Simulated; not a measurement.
# Dy4Se8Ag4, r2SCAN: a self-consistent calculation at fixed positions

Program: an electronic-structure code (development build), plane waves with its own PAW datasets. The cell is a known structure type with other elements put in, at an estimated volume. It was generated, and needn't be a real material.

## Input

Lengths are in Å, energies in eV and positions fractional. Keys for the starting density, mixing and convergence are left out.

```yaml
crystal:
  lattice:
    - [6.984124, 0.0, 0.0]
    - [0.0, 14.019078, 0.0]
    - [0.0, 0.0, 4.239272]
  atoms:
    - { symbol: Dy, position: [0.2897, 0.1293, 0.231] }
    - { symbol: Dy, position: [0.2103, 0.8707, 0.731] }
    - { symbol: Dy, position: [0.7897, 0.3707, 0.769] }
    - { symbol: Dy, position: [0.7103, 0.6293, 0.269] }
    - { symbol: Se, position: [0.4849, 0.0268, 0.7319] }
    - { symbol: Se, position: [0.0151, 0.9732, 0.2319] }
    - { symbol: Se, position: [0.9849, 0.4732, 0.2681] }
    - { symbol: Se, position: [0.5151, 0.5268, 0.7681] }
    - { symbol: Se, position: [0.0888, 0.228, 0.7366] }
    - { symbol: Se, position: [0.4112, 0.772, 0.2366] }
    - { symbol: Se, position: [0.5888, 0.272, 0.2634] }
    - { symbol: Se, position: [0.9112, 0.728, 0.7634] }
    - { symbol: Ag, position: [0.295, 0.3783, 0.0002] }
    - { symbol: Ag, position: [0.205, 0.6217, 0.5002] }
    - { symbol: Ag, position: [0.795, 0.1217, 0.9998] }
    - { symbol: Ag, position: [0.705, 0.8783, 0.4998] }
kpoints:
  mp_grid: { grid: [3, 2, 4], shift: [0.5, 0.5, 0.5] }
magnetization:
  spin_polarized: false
scf:
  occupations: { method: gaussian, width: 0.0809 }
  lower_state_search: standard
hamiltonian:
  pseudopotentials: { kind: paw }
  xc: r2scan
basis:
  ecutwfc: 500
```

## Result

- Free energy: -116715.4120 eV per cell, -7294.7133 eV per atom (its zero depends on the PAW datasets)
- Energy extrapolated to zero smearing: -116715.2784 eV per cell
- Valence electrons: 284
- k-points at the start of the run: 4
- Spin: not polarised

Electrons near each atom are the smooth valence density's integral over a sphere (radii in Å: Dy 1.40, Se 1.40, Ag 1.40). The spheres may overlap, only waves up to 11 Å⁻¹ are summed, and the values aren't ionic charges.

| Atom | Electrons |
|---|---|
| Dy 1 | 17.72 |
| Dy 2 | 17.72 |
| Dy 3 | 17.72 |
| Dy 4 | 17.72 |
| Se 5 | 15.11 |
| Se 6 | 15.11 |
| Se 7 | 15.11 |
| Se 8 | 15.11 |
| Se 9 | 15.12 |
| Se 10 | 15.12 |
| Se 11 | 15.12 |
| Se 12 | 15.12 |
| Ag 13 | 17.91 |
| Ag 14 | 17.91 |
| Ag 15 | 17.91 |
| Ag 16 | 17.91 |

Long-wave Fourier components of the smooth valence density, as the integral over the cell of the density times exp(-iG·r), in electrons:

| h k l | d, Å | Re | Im |
|---|---|---|---|
| 0 2 0 | 7.010 | -2.01 | 0.00 |
| 1 1 0 | 6.251 | 0.00 | -8.71 |
| 1 -1 0 | 6.251 | 0.00 | -8.71 |
| 1 2 0 | 4.947 | 0.00 | 3.38 |
| 1 -2 0 | 4.947 | 0.00 | -3.38 |
| 0 1 1 | 4.058 | 0.00 | -41.4 |
| 0 1 -1 | 4.058 | 0.00 | -41.4 |
| 1 3 0 | 3.884 | 0.00 | 12.4 |
| 1 -3 0 | 3.884 | 0.00 | 12.4 |
| 0 2 1 | 3.627 | -26.7 | 0.00 |
| 0 2 -1 | 3.627 | 26.7 | 0.00 |
| 1 0 1 | 3.624 | 0.00 | 6.85 |
| 1 0 -1 | 3.624 | 0.00 | -6.85 |
| 1 1 1 | 3.509 | 15.0 | 13.0 |

This state isn't known to be the ground state. Spin polarisation was switched off, and a magnetic state may lie much lower.
